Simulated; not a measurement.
# Sn3Mn, a composed functional: a self-consistent calculation at fixed positions

Program: an electronic-structure code (development build), plane waves with its own PAW datasets. The cell is a known structure type with other elements put in, at an estimated volume. It was generated, and needn't be a real material.

## Input

Lengths are in Å, energies in eV and positions fractional. Keys for the starting density, mixing and convergence are left out.

```yaml
crystal:
  lattice:
    - [4.41712497, 0.0, 0.0]
    - [0.0, 4.41712497, 0.0]
    - [0.0, 0.0, 4.41712497]
  atoms:
    - { symbol: Sn, position: [0.0, 0.5, 0.5] }
    - { symbol: Sn, position: [0.5, 0.0, 0.5] }
    - { symbol: Sn, position: [0.5, 0.5, 0.0] }
    - { symbol: Mn, position: [0.0, 0.0, 0.0], spin: 4.5 }
kpoints:
  mp_grid: { grid: [2, 2, 2], shift: [0, 0, 0] }
magnetization:
  spin_polarized: true
scf:
  occupations: { method: fermi_dirac, width: 0.0974 }
hamiltonian:
  pseudopotentials: { kind: paw }
  xc:
    exchange: hjs_pbesol
    correlation: pbesol
    exx: { coeff: 0.265, omega: 0.191 }
basis:
  ecutwfc: 420
```

## Result

The hybrid ran on the mesh above. Its free energy and density were then corrected to a 4×4×4 mesh, by adding the change that a PBEsol run showed between the two meshes.

- Free energy: -21802.9434 eV per cell, -5450.7359 eV per atom (its zero depends on the PAW datasets)
- Valence electrons: 57
- k-points at the start of the run: 4
- Spin: collinear
- Total spin moment of the cell: about 4.0 μB

Electrons near each atom are the smooth valence density's integral over a sphere (radii in Å: Sn 1.40, Mn 1.40). The spheres may overlap, only waves up to 11 Å⁻¹ are summed, and the values aren't ionic charges. The spin moments are the program's own, from other spheres that don't overlap.

| Atom | Electrons | Spin moment, μB |
|---|---|---|
| Sn 1 | 12.30 | -0.18 |
| Sn 2 | 12.30 | -0.18 |
| Sn 3 | 12.30 | -0.18 |
| Mn 4 | 13.92 | 4.52 |

Long-wave Fourier components of the smooth valence density, as its integral over the cell times exp(-iG·r), in electrons:

| h k l | d, Å | Re | Im |
|---|---|---|---|
| 0 0 1 | 4.417 | 1.75 | 0.00 |
| 0 1 0 | 4.417 | 1.75 | 0.00 |
| 1 0 0 | 4.417 | 1.75 | 0.00 |
| 0 1 1 | 3.123 | 2.13 | 0.00 |
| 0 1 -1 | 3.123 | 2.13 | 0.00 |
| 1 0 1 | 3.123 | 2.13 | 0.00 |
| 1 0 -1 | 3.123 | 2.13 | 0.00 |
| 1 1 0 | 3.123 | 2.13 | 0.00 |
| 1 -1 0 | 3.123 | 2.13 | 0.00 |
| 1 1 1 | 2.550 | 30.1 | 0.00 |
| 1 1 -1 | 2.550 | 30.1 | 0.00 |
| 1 -1 1 | 2.550 | 30.1 | 0.00 |
| 1 -1 -1 | 2.550 | 30.1 | 0.00 |
| 0 0 2 | 2.209 | 25.9 | 0.00 |

This state isn't known to be the ground state.
